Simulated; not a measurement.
# Hg2Cr4O8, PBE: a self-consistent calculation at fixed positions

Program: an electronic-structure code (development build), plane waves with its own PAW datasets. The cell is strained, with displaced atoms. It was generated, and needn't be a real material.

## Input

Lengths are in Å, energies in eV and positions fractional. Keys for the starting density, mixing and convergence are left out.

```yaml
crystal:
  lattice:
    - [0.112128, 4.369081, 4.28351]
    - [4.455961, 0.092101, 4.303537]
    - [4.53738, 4.470527, 0.010682]
  atoms:
    - { symbol: Hg, position: [0.386547, 0.372174, 0.350081] }
    - { symbol: Hg, position: [0.622865, 0.622865, 0.625718] }
    - { symbol: Cr, position: [0.988071, 0.010494, 0.014936] }
    - { symbol: Cr, position: [0.490892, 0.989603, 0.018051] }
    - { symbol: Cr, position: [0.000184, 0.011028, 0.505087] }
    - { symbol: Cr, position: [0.996488, 0.486467, 0.000321] }
    - { symbol: O, position: [0.233854, 0.226558, 0.220588] }
    - { symbol: O, position: [0.182449, 0.780354, 0.775078] }
    - { symbol: O, position: [0.231592, 0.197633, 0.817302] }
    - { symbol: O, position: [0.760046, 0.183777, 0.766931] }
    - { symbol: O, position: [0.812304, 0.220464, 0.246306] }
    - { symbol: O, position: [0.76355, 0.773484, 0.769964] }
    - { symbol: O, position: [0.218195, 0.804686, 0.240055] }
    - { symbol: O, position: [0.759149, 0.792415, 0.187254] }
kpoints:
  mp_grid: { grid: [4, 4, 4], shift: [0.5, 0.5, 0.5] }
magnetization:
  spin_polarized: false
scf:
  occupations: { method: fermi_dirac }
  lower_state_search: "off"
hamiltonian:
  pseudopotentials: { kind: paw }
  xc: pbe
basis:
  ecutwfc: 420
```

## Result

- Free energy: -45672.1947 eV per cell, -3262.2996 eV per atom (its zero depends on the PAW datasets)
- Energy extrapolated to zero smearing: -45671.7937 eV per cell
- Valence electrons: 144
- k-points at the start of the run: 32
- Spin: not polarised

Electrons near each atom are the smooth valence density's integral over a sphere (radii in Å: Hg 1.40, Cr 1.40, O 0.95). The spheres may overlap, only waves up to 11 Å⁻¹ are summed, and the values aren't ionic charges.

| Atom | Electrons |
|---|---|
| Hg 1 | 18.65 |
| Hg 2 | 18.62 |
| Cr 3 | 14.12 |
| Cr 4 | 14.10 |
| Cr 5 | 14.00 |
| Cr 6 | 13.71 |
| O 7 | 5.72 |
| O 8 | 5.65 |
| O 9 | 5.68 |
| O 10 | 5.68 |
| O 11 | 5.73 |
| O 12 | 5.65 |
| O 13 | 5.68 |
| O 14 | 5.68 |

Long-wave Fourier components of the smooth valence density, as its integral over the cell times exp(-iG·r), in electrons:

| h k l | d, Å | Re | Im |
|---|---|---|---|
| 1 1 1 | 5.121 | -6.74 | 0.13 |
| 0 0 1 | 5.105 | 9.88 | -3.76 |
| 0 1 0 | 4.984 | 10.9 | -1.89 |
| 1 0 0 | 4.953 | 6.76 | 1.36 |
| 0 1 1 | 4.437 | -2.27 | -1.63 |
| 1 0 1 | 4.371 | -1.64 | -0.27 |
| 1 1 0 | 4.288 | 1.81 | -2.71 |
| 1 1 2 | 3.184 | -28.0 | -5.22 |
| 1 2 1 | 3.095 | -27.9 | 0.36 |
| 1 0 -1 | 3.073 | 27.3 | -3.14 |
| 0 1 -1 | 3.065 | 28.2 | -0.53 |
| 2 1 1 | 3.057 | -27.5 | -2.50 |
| 1 -1 0 | 3.048 | 27.6 | 1.13 |
| 1 2 2 | 2.701 | 29.9 | 0.34 |

This state isn't known to be the ground state.
